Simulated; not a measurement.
# F4Sn, r2SCAN: a self-consistent calculation at fixed positions

Program: an electronic-structure code (development build), plane waves with its own PAW datasets. The cell is a known structure type with other elements put in, at an estimated volume, with no exact symmetry. It was generated, and needn't be a real material.

## Input

Lengths are in Å, energies in eV and positions fractional. Keys for the starting density, mixing and convergence are left out.

```yaml
crystal:
  lattice:
    - [-2.94111142, 2.87078077, 2.95712274]
    - [2.86518368, -2.86697168, 2.87738691]
    - [2.97346077, 2.89932203, -2.95331365]
  atoms:
    - { symbol: F, position: [0.339789, 0.331685, 0.353276] }
    - { symbol: F, position: [0.645135, 0.007701, 0.984644] }
    - { symbol: F, position: [0.97745, 0.992864, 0.630885] }
    - { symbol: F, position: [0.009968, 0.644907, 0.996098] }
    - { symbol: Sn, position: [0.995353, 0.996549, 0.985206] }
kpoints:
  mp_grid: { grid: [5, 5, 4], shift: [0.0, 0.0, 0.5] }
magnetization:
  spin_polarized: false
scf:
  occupations: { method: fermi_dirac }
  lower_state_search: "off"
hamiltonian:
  pseudopotentials: { kind: paw }
  xc: r2scan
basis:
  ecutwfc: 500
```

## Result

- Free energy: -9277.0987 eV per cell, -1855.4197 eV per atom (its zero depends on the PAW datasets)
- Energy extrapolated to zero smearing: -9277.0987 eV per cell
- Valence electrons: 42
- k-points at the start of the run: 50
- Spin: not polarised

Electrons near each atom are the smooth valence density's integral over a sphere (radii in Å: F 0.96, Sn 1.40). The spheres may overlap, only waves up to 11 Å⁻¹ are summed, and the values aren't ionic charges.

| Atom | Electrons |
|---|---|
| F 1 | 6.84 |
| F 2 | 6.81 |
| F 3 | 6.82 |
| F 4 | 6.81 |
| Sn 5 | 14.02 |

Long-wave Fourier components of the smooth valence density, as its integral over the cell times exp(-iG·r), in electrons:

| h k l | d, Å | Re | Im |
|---|---|---|---|
| 1 0 -1 | 4.181 | 15.4 | -0.47 |
| 0 0 1 | 4.127 | 14.1 | 1.26 |
| 1 0 0 | 4.105 | 15.0 | 0.44 |
| 0 1 -1 | 4.099 | 14.3 | -0.48 |
| 1 -1 0 | 4.081 | 13.9 | 0.42 |
| 0 1 0 | 4.073 | 15.2 | -0.32 |
| 1 -1 -1 | 2.918 | -5.25 | -0.03 |
| 1 1 -1 | 2.917 | -2.80 | -0.57 |
| 1 -1 1 | 2.885 | -7.06 | -0.15 |
| 1 0 -2 | 2.407 | 4.98 | 11.0 |
| 1 1 -2 | 2.401 | 5.62 | 13.3 |
| 2 0 -1 | 2.395 | 5.39 | -14.0 |
| 2 -1 -1 | 2.390 | 4.20 | -12.3 |
| 0 1 -2 | 2.382 | 4.49 | 9.86 |

This state isn't known to be the ground state.
